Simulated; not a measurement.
# CsCl, a composed functional: a self-consistent calculation at fixed positions

Program: an electronic-structure code (development build), plane waves with its own PAW datasets. The cell is a known structure type with other elements put in, at an estimated volume. It was generated, and needn't be a real material.

## Input

Lengths are in Å, energies in eV and positions fractional. Keys for the starting density, mixing and convergence are left out.

```yaml
crystal:
  lattice:
    - [3.685939, 0.0, 0.0]
    - [0.0, 3.685939, 0.0]
    - [0.0, 0.0, 3.685939]
  atoms:
    - { symbol: Cs, position: [0.0, 0.0, 0.0] }
    - { symbol: Cl, position: [0.5, 0.5, 0.5] }
kpoints:
  mp_grid: { grid: [3, 3, 3], shift: [0, 0, 0] }
magnetization:
  spin_polarized: false
scf:
  occupations: { method: gaussian, width: 0.2829 }
hamiltonian:
  pseudopotentials: { kind: paw }
  xc:
    exchange: hjs_pbesol
    correlation: pbesol
    exx: { coeff: 0.261, omega: 0.212 }
basis:
  ecutwfc: 420
```

## Result

The hybrid ran on the mesh above. Its free energy and density were then corrected to a 5×5×5 mesh, by adding the change that a PBEsol run showed between the two meshes.

- Free energy: -6685.5722 eV per cell, -3342.7861 eV per atom (its zero depends on the PAW datasets)
- Valence electrons: 16
- k-points at the start of the run: 4
- Spin: not polarised

Electrons near each atom are the smooth valence density's integral over a sphere (radii in Å: Cs 1.40, Cl 1.28). The spheres may overlap, only waves up to 11 Å⁻¹ are summed, and the values aren't ionic charges.

| Atom | Electrons |
|---|---|
| Cs 1 | 6.77 |
| Cl 2 | 6.31 |

Long-wave Fourier components of the smooth valence density, as its integral over the cell times exp(-iG·r), in electrons:

| h k l | d, Å | Re | Im |
|---|---|---|---|
| 0 0 1 | 3.686 | -0.33 | 0.00 |
| 0 1 0 | 3.686 | -0.33 | 0.00 |
| 1 0 0 | 3.686 | -0.33 | 0.00 |
| 0 1 1 | 2.606 | 4.93 | 0.00 |
| 0 1 -1 | 2.606 | 4.93 | 0.00 |
| 1 0 1 | 2.606 | 4.93 | 0.00 |
| 1 0 -1 | 2.606 | 4.93 | 0.00 |
| 1 1 0 | 2.606 | 4.93 | 0.00 |
| 1 -1 0 | 2.606 | 4.93 | 0.00 |
| 1 1 1 | 2.128 | -0.73 | 0.00 |
| 1 1 -1 | 2.128 | -0.73 | 0.00 |
| 1 -1 1 | 2.128 | -0.73 | 0.00 |
| 1 -1 -1 | 2.128 | -0.73 | 0.00 |
| 0 0 2 | 1.843 | 1.21 | 0.00 |

This state isn't known to be the ground state.
